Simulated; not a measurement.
# Ge4Pb2CdS9, r2SCAN: a self-consistent calculation at fixed positions

Program: an electronic-structure code (development build), plane waves with its own PAW datasets. The cell is a known structure type with other elements put in, then strained and with its atoms displaced. It was generated, and needn't be a real material.

## Input

Lengths are in Å, energies in eV and positions fractional. Keys for the starting density, mixing and convergence are left out.

```yaml
crystal:
  lattice:
    - [0.020893, 3.76999, -0.001001]
    - [6.374042, -1.85073, 0.083565]
    - [2.332191, 0.017253, -14.079406]
  atoms:
    - { symbol: Ge, position: [0.757846, 0.529266, 0.871455] }
    - { symbol: Ge, position: [0.290835, 0.48626, 0.135273] }
    - { symbol: Ge, position: [0.321374, 0.693606, 0.567052] }
    - { symbol: Ge, position: [0.690219, 0.311881, 0.438722] }
    - { symbol: Pb, position: [0.035901, 0.094877, 0.690411] }
    - { symbol: Pb, position: [0.930239, 0.894989, 0.315938] }
    - { symbol: Cd, position: [0.999582, 0.001928, 0.008235] }
    - { symbol: S, position: [0.651645, 0.27698, 0.022868] }
    - { symbol: S, position: [0.370552, 0.726557, 0.964455] }
    - { symbol: S, position: [0.104187, 0.220625, 0.839538] }
    - { symbol: S, position: [0.860042, 0.778387, 0.159457] }
    - { symbol: S, position: [0.028755, 0.988687, 0.498494] }
    - { symbol: S, position: [0.65842, 0.402087, 0.621437] }
    - { symbol: S, position: [0.304568, 0.612608, 0.389532] }
    - { symbol: S, position: [0.439285, 0.792694, 0.734743] }
    - { symbol: S, position: [0.610309, 0.199256, 0.263913] }
kpoints:
  mp_grid: { grid: [5, 3, 2], shift: [0.5, 0.5, 0.5] }
magnetization:
  spin_polarized: false
scf:
  occupations: { method: gaussian, width: 0.0249 }
  lower_state_search: "off"
hamiltonian:
  pseudopotentials: { kind: paw }
  xc: r2scan
total_charge: -2
basis:
  ecutwfc: 500
```

## Result

- Free energy: -57459.4073 eV per cell, -3591.2130 eV per atom (its zero depends on the PAW datasets)
- Energy extrapolated to zero smearing: -57459.4062 eV per cell
- Valence electrons: 160
- k-points at the start of the run: 15
- Spin: not polarised

Electrons near each atom are the smooth valence density's integral over a sphere (radii in Å: Ge 1.40, Pb 1.40, Cd 1.40, S 1.32). The spheres may overlap, only waves up to 11 Å⁻¹ are summed, and the values aren't ionic charges.

| Atom | Electrons |
|---|---|
| Ge 1 | 12.59 |
| Ge 2 | 12.53 |
| Ge 3 | 12.69 |
| Ge 4 | 12.58 |
| Pb 5 | 12.14 |
| Pb 6 | 12.15 |
| Cd 7 | 18.85 |
| S 8 | 5.39 |
| S 9 | 5.34 |
| S 10 | 5.44 |
| S 11 | 5.50 |
| S 12 | 5.33 |
| S 13 | 5.35 |
| S 14 | 5.40 |
| S 15 | 5.36 |
| S 16 | 5.32 |

Long-wave Fourier components of the smooth valence density, as its integral over the cell times exp(-iG·r), in electrons:

| h k l | d, Å | Re | Im |
|---|---|---|---|
| 0 0 1 | 14.109 | 4.62 | -0.01 |
| 0 0 2 | 7.054 | 18.0 | -1.05 |
| 0 1 0 | 6.312 | 3.32 | 2.51 |
| 0 1 1 | 6.115 | 4.36 | -1.26 |
| 0 1 -1 | 5.463 | 0.58 | -0.04 |
| 0 1 2 | 5.101 | 4.52 | -1.31 |
| 0 0 3 | 4.703 | 10.8 | -1.90 |
| 0 1 -2 | 4.387 | -4.49 | 0.96 |
| 0 1 3 | 4.077 | 23.6 | -4.11 |
| 1 0 0 | 3.623 | 16.0 | 3.27 |
| 1 -1 0 | 3.602 | 19.6 | 1.93 |
| 1 0 1 | 3.547 | 14.4 | 1.91 |
| 0 0 4 | 3.527 | -3.15 | 0.52 |
| 1 -1 -1 | 3.526 | 21.8 | 2.02 |

This state isn't known to be the ground state.
